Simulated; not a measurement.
# Br2OK4, a composed functional: a self-consistent calculation at fixed positions

Program: an electronic-structure code (development build), plane waves with its own PAW datasets. The cell is a known structure type with other elements put in, at an estimated volume. It was generated, and needn't be a real material.

## Input

Lengths are in Å, energies in eV and positions fractional. Keys for the starting density, mixing and convergence are left out.

```yaml
crystal:
  lattice:
    - [0.0, 5.304463, 0.0]
    - [5.304463, 0.0, 0.0]
    - [2.652231, 2.652231, -8.40393]
  atoms:
    - { symbol: Br, position: [0.35614, 0.35614, 0.28772] }
    - { symbol: Br, position: [0.64386, 0.64386, 0.71228] }
    - { symbol: O, position: [0.0, 0.0, 0.0] }
    - { symbol: K, position: [0.15489, 0.15489, 0.69022] }
    - { symbol: K, position: [0.84511, 0.84511, 0.30978] }
    - { symbol: K, position: [0.5, 0.0, 0.0] }
    - { symbol: K, position: [0.0, 0.5, 0.0] }
kpoints:
  mp_grid: { grid: [4, 4, 2], shift: [0.0, 0.0, 0.5] }
magnetization:
  spin_polarized: false
scf:
  occupations: { method: fermi_dirac }
  lower_state_search: "off"
hamiltonian:
  pseudopotentials: { kind: paw }
  xc: { exchange: r2scan, correlation: pbe }
basis:
  ecutwfc: 500
```

## Result

- Free energy: -12332.6483 eV per cell, -1761.8069 eV per atom (its zero depends on the PAW datasets)
- Energy extrapolated to zero smearing: -12332.6483 eV per cell
- Valence electrons: 56
- k-points at the start of the run: 10
- Spin: not polarised

Electrons near each atom are the smooth valence density's integral over a sphere (radii in Å: Br 1.40, O 0.95, K 1.40). The spheres may overlap, only waves up to 11 Å⁻¹ are summed, and the values aren't ionic charges.

| Atom | Electrons |
|---|---|
| Br 1 | 6.12 |
| Br 2 | 6.12 |
| O 3 | 5.60 |
| K 4 | 7.84 |
| K 5 | 7.84 |
| K 6 | 7.87 |
| K 7 | 7.87 |

Long-wave Fourier components of the smooth valence density, as its integral over the cell times exp(-iG·r), in electrons:

| h k l | d, Å | Re | Im |
|---|---|---|---|
| 0 0 1 | 8.404 | 13.5 | 0.00 |
| 0 1 1 | 5.059 | 7.24 | 0.00 |
| 1 0 1 | 5.059 | 7.24 | 0.00 |
| 0 1 0 | 5.059 | 7.24 | 0.00 |
| 1 0 0 | 5.059 | 7.24 | 0.00 |
| 0 0 2 | 4.202 | 1.02 | 0.00 |
| 0 1 2 | 3.852 | 1.34 | 0.00 |
| 0 1 -1 | 3.852 | 1.34 | 0.00 |
| 1 0 2 | 3.852 | 1.34 | 0.00 |
| 1 0 -1 | 3.852 | 1.34 | 0.00 |
| 1 -1 0 | 3.751 | 13.7 | 0.00 |
| 1 1 1 | 3.751 | 13.7 | 0.00 |
| 1 1 0 | 3.425 | -12.1 | 0.00 |
| 1 1 2 | 3.425 | -12.1 | 0.00 |

This state isn't known to be the ground state.
